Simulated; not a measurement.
# CsP3Zn4, LDA with spin-orbit coupling: a self-consistent calculation at fixed positions

Program: an electronic-structure code (development build), plane waves with its own PAW datasets. The cell is strained, with displaced atoms. It was generated, and needn't be a real material.

## Input

Lengths are in Å, energies in eV and positions fractional. Keys for the starting density, mixing and convergence are left out.

```yaml
crystal:
  lattice:
    - [3.919494, -0.01066, -0.088301]
    - [-0.01066, 3.829465, 0.016813]
    - [-0.223332, 0.042524, 10.279749]
  atoms:
    - { symbol: Cs, position: [0.996772, 0.998918, 0.494844] }
    - { symbol: P, position: [0.496299, 0.483522, 0.279113] }
    - { symbol: P, position: [0.465404, 0.490649, 0.731054] }
    - { symbol: P, position: [0.014355, 0.008728, 0.999349] }
    - { symbol: Zn, position: [0.974075, 0.50528, 0.151789] }
    - { symbol: Zn, position: [0.490664, 0.005263, 0.15418] }
    - { symbol: Zn, position: [0.981298, 0.503911, 0.839345] }
    - { symbol: Zn, position: [0.491849, 0.011118, 0.834567] }
kpoints:
  mp_grid: { grid: [5, 5, 2], shift: [0.0, 0.5, 0.0] }
magnetization:
  noncollinear: true
  spin_orbit: true
scf:
  occupations: { method: fermi_dirac }
hamiltonian:
  pseudopotentials: { kind: paw_fr }
  xc: lda
basis:
  ecutwfc: 420
```

## Result

- Free energy: -20674.1974 eV per cell, -2584.2747 eV per atom (its zero depends on the PAW datasets)
- Energy extrapolated to zero smearing: -20674.1940 eV per cell
- Valence electrons: 72
- k-points at the start of the run: 26
- Spin: spinor wavefunctions, with every site's spin moment under 0.01 μB

Electrons near each atom are the smooth valence density's integral over a sphere (radii in Å: Cs 1.40, P 1.39, Zn 1.40). The spheres may overlap, only waves up to 11 Å⁻¹ are summed, and the values aren't ionic charges.

| Atom | Electrons |
|---|---|
| Cs 1 | 6.68 |
| P 2 | 4.71 |
| P 3 | 4.98 |
| P 4 | 4.74 |
| Zn 5 | 11.59 |
| Zn 6 | 11.65 |
| Zn 7 | 11.70 |
| Zn 8 | 11.77 |

Long-wave Fourier components of the smooth valence density, as its integral over the cell times exp(-iG·r), in electrons:

| h k l | d, Å | Re | Im |
|---|---|---|---|
| 0 0 1 | 10.272 | 20.4 | 0.57 |
| 0 0 2 | 5.136 | -14.1 | -0.22 |
| 1 0 0 | 3.917 | 1.47 | 0.76 |
| 0 1 0 | 3.829 | 1.52 | -1.00 |
| 1 0 -1 | 3.715 | -1.35 | 0.78 |
| 1 0 1 | 3.607 | 0.25 | 0.53 |
| 0 1 1 | 3.598 | -0.89 | -0.43 |
| 0 1 -1 | 3.578 | -1.39 | -0.18 |
| 0 0 3 | 3.424 | -34.7 | -3.88 |
| 1 0 -2 | 3.183 | 9.82 | -0.33 |
| 0 1 2 | 3.082 | 8.40 | 0.25 |
| 0 1 -2 | 3.058 | 7.49 | 0.60 |
| 1 0 2 | 3.050 | 9.46 | 0.01 |
| 1 -1 0 | 2.745 | -24.8 | -4.32 |

This state isn't known to be the ground state.
